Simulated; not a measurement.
# Pd6S8Sn2, r2SCAN: a self-consistent calculation at fixed positions

Program: an electronic-structure code (development build), plane waves with its own PAW datasets. The cell is a known structure type with other elements put in, at an estimated volume. It was generated, and needn't be a real material.

## Input

Lengths are in Å, energies in eV and positions fractional. Keys for the starting density, mixing and convergence are left out.

```yaml
crystal:
  lattice:
    - [7.396769, 0.0, 0.0]
    - [0.0, 6.43667, 0.0]
    - [0.0, 0.0, 6.1813]
  atoms:
    - { symbol: Pd, position: [0.5, 0.35265, 0.58397] }
    - { symbol: Pd, position: [0.0, 0.64735, 0.08397] }
    - { symbol: Pd, position: [0.24561, 0.82142, 0.57297] }
    - { symbol: Pd, position: [0.25439, 0.17858, 0.07297] }
    - { symbol: Pd, position: [0.75439, 0.82142, 0.57297] }
    - { symbol: Pd, position: [0.74561, 0.17858, 0.07297] }
    - { symbol: S, position: [0.2332, 0.16833, 0.6968] }
    - { symbol: S, position: [0.2668, 0.83167, 0.1968] }
    - { symbol: S, position: [0.7668, 0.16833, 0.6968] }
    - { symbol: S, position: [0.7332, 0.83167, 0.1968] }
    - { symbol: S, position: [0.0, 0.3177, 0.2447] }
    - { symbol: S, position: [0.5, 0.6823, 0.7447] }
    - { symbol: S, position: [0.0, 0.6281, 0.704] }
    - { symbol: S, position: [0.5, 0.3719, 0.204] }
    - { symbol: Sn, position: [0.0, 0.3231, 0.5853] }
    - { symbol: Sn, position: [0.5, 0.6769, 0.0853] }
kpoints:
  mp_grid: { grid: [3, 3, 3], shift: [0.5, 0.0, 0.5] }
magnetization:
  spin_polarized: false
scf:
  occupations: { method: gaussian, width: 0.156 }
  lower_state_search: "off"
hamiltonian:
  pseudopotentials: { kind: paw }
  xc: r2scan
basis:
  ecutwfc: 500
```

## Result

- Free energy: -61233.0939 eV per cell, -3827.0684 eV per atom (its zero depends on the PAW datasets)
- Energy extrapolated to zero smearing: -61233.0301 eV per cell
- Valence electrons: 184
- k-points at the start of the run: 8
- Spin: not polarised

Electrons near each atom are the smooth valence density's integral over a sphere (radii in Å: Pd 1.40, S 1.32, Sn 1.40). The spheres may overlap, only waves up to 11 Å⁻¹ are summed, and the values aren't ionic charges.

| Atom | Electrons |
|---|---|
| Pd 1 | 17.42 |
| Pd 2 | 17.42 |
| Pd 3 | 17.48 |
| Pd 4 | 17.48 |
| Pd 5 | 17.48 |
| Pd 6 | 17.48 |
| S 7 | 5.82 |
| S 8 | 5.82 |
| S 9 | 5.82 |
| S 10 | 5.82 |
| S 11 | 5.85 |
| S 12 | 5.85 |
| S 13 | 5.85 |
| S 14 | 5.85 |
| Sn 15 | 13.52 |
| Sn 16 | 13.52 |

Long-wave Fourier components of the smooth valence density, as its integral over the cell times exp(-iG·r), in electrons:

| h k l | d, Å | Re | Im |
|---|---|---|---|
| 0 1 0 | 6.437 | -3.28 | 0.00 |
| 1 1 0 | 4.856 | 0.00 | 2.72 |
| 1 -1 0 | 4.856 | 0.00 | -2.72 |
| 1 0 1 | 4.743 | 2.99 | -1.89 |
| 1 0 -1 | 4.743 | 2.99 | 1.89 |
| 0 1 1 | 4.458 | -1.53 | -8.02 |
| 0 1 -1 | 4.458 | 1.53 | -8.02 |
| 1 1 1 | 3.818 | -6.25 | 3.08 |
| 1 1 -1 | 3.818 | -6.25 | -3.08 |
| 1 -1 1 | 3.818 | -6.25 | 3.08 |
| 1 -1 -1 | 3.818 | -6.25 | -3.08 |
| 2 0 0 | 3.698 | -7.50 | 0.00 |
| 0 2 0 | 3.218 | -57.9 | 0.00 |
| 2 1 0 | 3.207 | -55.5 | 0.00 |

This state isn't known to be the ground state.
